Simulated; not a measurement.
# N4Th4, r2SCAN: a self-consistent calculation at fixed positions

Program: an electronic-structure code (development build), plane waves with its own PAW datasets. The cell is strained, with displaced atoms. It was generated, and needn't be a real material.

## Input

Lengths are in Å, energies in eV and positions fractional. Keys for the starting density, mixing and convergence are left out.

```yaml
crystal:
  lattice:
    - [-5.150823, 0.087476, -0.016561]
    - [0.016561, 0.011855, 5.134049]
    - [2.496216, 5.186327, 2.58716]
  atoms:
    - { symbol: "N", position: [0.736343, 0.219379, 0.508784] }
    - { symbol: "N", position: [0.206844, 0.759081, 0.479776] }
    - { symbol: "N", position: [0.007248, 0.524166, 0.003063] }
    - { symbol: "N", position: [0.494702, 0.016906, 0.985421] }
    - { symbol: Th, position: [0.021689, 0.977173, 0.012819] }
    - { symbol: Th, position: [0.51278, 0.469004, 0.013711] }
    - { symbol: Th, position: [0.750613, 0.738023, 0.513218] }
    - { symbol: Th, position: [0.265953, 0.252384, 0.506225] }
kpoints:
  mp_grid: { grid: [4, 4, 4], shift: [0.5, 0.0, 0.5] }
magnetization:
  spin_polarized: false
scf:
  occupations: { method: fermi_dirac }
  lower_state_search: "off"
hamiltonian:
  pseudopotentials: { kind: paw }
  xc: r2scan
basis:
  ecutwfc: 500
```

## Result

- Free energy: -54530.6889 eV per cell, -6816.3361 eV per atom (its zero depends on the PAW datasets)
- Energy extrapolated to zero smearing: -54530.6243 eV per cell
- Valence electrons: 68
- k-points at the start of the run: 32
- Spin: not polarised

Electrons near each atom are the smooth valence density's integral over a sphere (radii in Å: N 1.02, Th 1.40). The spheres may overlap, only waves up to 11 Å⁻¹ are summed, and the values aren't ionic charges.

| Atom | Electrons |
|---|---|
| N 1 | 4.90 |
| N 2 | 4.89 |
| N 3 | 4.91 |
| N 4 | 4.90 |
| Th 5 | 8.71 |
| Th 6 | 8.66 |
| Th 7 | 8.67 |
| Th 8 | 8.68 |

Long-wave Fourier components of the smooth valence density, as its integral over the cell times exp(-iG·r), in electrons:

| h k l | d, Å | Re | Im |
|---|---|---|---|
| 0 0 1 | 5.222 | 0.00 | -0.36 |
| 1 0 0 | 4.681 | 0.04 | -0.59 |
| 0 1 1 | 4.616 | 0.16 | 0.31 |
| 0 1 0 | 4.599 | 0.53 | -0.12 |
| 1 0 -1 | 4.557 | 1.02 | -0.30 |
| 1 -1 -1 | 3.647 | -0.25 | -1.97 |
| 1 1 0 | 3.623 | -0.13 | 3.95 |
| 1 -1 0 | 3.019 | 1.42 | -4.43 |
| 1 1 1 | 3.015 | 1.76 | -2.10 |
| 1 -1 -2 | 2.962 | 1.08 | -1.16 |
| 1 1 -1 | 2.940 | 1.11 | 1.09 |
| 1 0 1 | 2.930 | -1.09 | -1.12 |
| 0 1 2 | 2.888 | -0.30 | 0.73 |
| 0 1 -1 | 2.875 | -0.99 | -0.39 |

This state isn't known to be the ground state.
